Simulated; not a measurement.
# Tb3In3Rh3, r2SCAN: a self-consistent calculation at fixed positions

Program: an electronic-structure code (development build), plane waves with its own PAW datasets. The cell is strained, with displaced atoms. It was generated, and needn't be a real material.

## Input

Lengths are in Å, energies in eV and positions fractional. Keys for the starting density, mixing and convergence are left out.

```yaml
crystal:
  lattice:
    - [3.752159, 6.529213, 0.005316]
    - [-3.713807, 6.50707, 0.013313]
    - [-0.004174, 0.005613, 3.854048]
  atoms:
    - { symbol: Tb, position: [0.586851, 0.402339, 0.498748] }
    - { symbol: Tb, position: [0.398676, 0.970315, 0.480939] }
    - { symbol: Tb, position: [0.991227, 0.627699, 0.543954] }
    - { symbol: In, position: [0.226587, 0.767378, 0.000386] }
    - { symbol: In, position: [0.762733, 0.989944, 0.013734] }
    - { symbol: In, position: [0.03647, 0.235619, 0.018491] }
    - { symbol: Rh, position: [0.997643, 0.014869, 0.475471] }
    - { symbol: Rh, position: [0.292865, 0.348982, 0.973946] }
    - { symbol: Rh, position: [0.629043, 0.709875, 0.93641] }
kpoints:
  mp_grid: { grid: [3, 3, 5], shift: [0.0, 0.5, 0.0] }
magnetization:
  spin_polarized: false
scf:
  occupations: { method: gaussian, width: 0.014 }
  lower_state_search: standard
hamiltonian:
  pseudopotentials: { kind: paw }
  xc: r2scan
basis:
  ecutwfc: 500
```

## Result

- Free energy: -65940.3487 eV per cell, -7326.7054 eV per atom (its zero depends on the PAW datasets)
- Energy extrapolated to zero smearing: -65940.3480 eV per cell
- Valence electrons: 147
- k-points at the start of the run: 23
- Spin: not polarised

Electrons near each atom are the smooth valence density's integral over a sphere (radii in Å: Tb 1.40, In 1.40, Rh 1.40). The spheres may overlap, only waves up to 11 Å⁻¹ are summed, and the values aren't ionic charges.

| Atom | Electrons |
|---|---|
| Tb 1 | 16.77 |
| Tb 2 | 17.01 |
| Tb 3 | 16.91 |
| In 4 | 11.79 |
| In 5 | 11.70 |
| In 6 | 11.77 |
| Rh 7 | 16.63 |
| Rh 8 | 16.36 |
| Rh 9 | 16.41 |

Long-wave Fourier components of the smooth valence density, as the integral over the cell of the density times exp(-iG·r), in electrons:

| h k l | d, Å | Re | Im |
|---|---|---|---|
| 1 1 0 | 6.518 | 0.51 | -1.49 |
| 1 0 0 | 6.495 | 3.31 | -6.34 |
| 0 1 0 | 6.462 | 7.28 | 7.17 |
| 0 0 1 | 3.854 | -1.21 | 5.25 |
| 2 1 0 | 3.765 | 5.19 | 18.6 |
| 1 2 0 | 3.746 | 11.0 | -20.2 |
| 1 -1 0 | 3.733 | 15.3 | -1.22 |
| 1 1 1 | 3.322 | -13.9 | -5.67 |
| 1 0 -1 | 3.315 | -1.64 | -3.27 |
| 0 1 1 | 3.315 | -10.9 | -9.61 |
| 1 0 1 | 3.314 | -5.60 | -6.86 |
| 1 1 -1 | 3.313 | -11.1 | 8.15 |
| 0 1 -1 | 3.305 | 1.37 | 7.56 |
| 2 2 0 | 3.259 | 8.25 | 2.07 |

This state isn't known to be the ground state. Spin polarisation was switched off, and a magnetic state may lie much lower.
